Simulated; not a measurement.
# IrSi3La, a composed functional: a self-consistent calculation at fixed positions

Program: an electronic-structure code (development build), plane waves with its own PAW datasets. The cell is a slab in vacuum. It was generated, and needn't be a real material.

## Input

Lengths are in Å, energies in eV and positions fractional. Keys for the starting density, mixing and convergence are left out.

```yaml
crystal:
  lattice:
    - [4.324989, 0.0, 0.0]
    - [-2.079532, 8.075434, 0.0]
    - [0.0, 0.0, 10.100782]
  atoms:
    - { symbol: Ir, position: [0.870823, 0.749156, 0.147001] }
    - { symbol: Si, position: [0.212377, 0.33592, 0.068037] }
    - { symbol: Si, position: [0.315714, 0.65035, 0.052709] }
    - { symbol: Si, position: [0.768001, 0.477526, 0.185891] }
    - { symbol: La, position: [0.56228, 0.088845, 0.132144] }
kpoints:
  mp_grid: { grid: [4, 3, 1], shift: [0.0, 0.0, 0.0] }
magnetization:
  spin_polarized: false
scf:
  occupations: { method: fermi_dirac }
  lower_state_search: "off"
hamiltonian:
  pseudopotentials: { kind: paw }
  xc: { exchange: r2scan, correlation: pbesol }
basis:
  ecutwfc: 500
```

## Result

- Free energy: -20157.1414 eV per cell, -4031.4283 eV per atom (its zero depends on the PAW datasets)
- Energy extrapolated to zero smearing: -20157.0458 eV per cell
- Valence electrons: 40
- k-points at the start of the run: 7
- Spin: not polarised

Electrons near each atom are the smooth valence density's integral over a sphere (radii in Å: Ir 1.40, Si 1.40, La 1.40). The spheres may overlap, only waves up to 11 Å⁻¹ are summed, and the values aren't ionic charges.

| Atom | Electrons |
|---|---|
| Ir 1 | 15.99 |
| Si 2 | 3.14 |
| Si 3 | 3.16 |
| Si 4 | 3.32 |
| La 5 | 8.12 |

Long-wave Fourier components of the smooth valence density, as its integral over the cell times exp(-iG·r), in electrons:

| h k l | d, Å | Re | Im |
|---|---|---|---|
| 0 0 1 | 10.101 | 24.5 | -26.1 |
| 0 1 0 | 8.075 | 0.52 | 10.3 |
| 0 1 1 | 6.307 | 8.59 | 4.60 |
| 0 1 -1 | 6.307 | -7.54 | 6.87 |
| 0 0 2 | 5.050 | -2.50 | -26.1 |
| 0 1 2 | 4.282 | 7.72 | -5.25 |
| 0 1 -2 | 4.282 | -9.02 | -0.54 |
| 1 0 0 | 4.188 | 3.36 | 9.76 |
| 1 -1 0 | 4.167 | 3.51 | -8.72 |
| 0 2 0 | 4.038 | -10.1 | -4.82 |
| 1 0 1 | 3.869 | 10.5 | 1.28 |
| 1 0 -1 | 3.869 | -7.52 | 7.43 |
| 1 -1 1 | 3.852 | -6.08 | -6.73 |
| 1 -1 -1 | 3.852 | 9.87 | -1.02 |

This state isn't known to be the ground state.
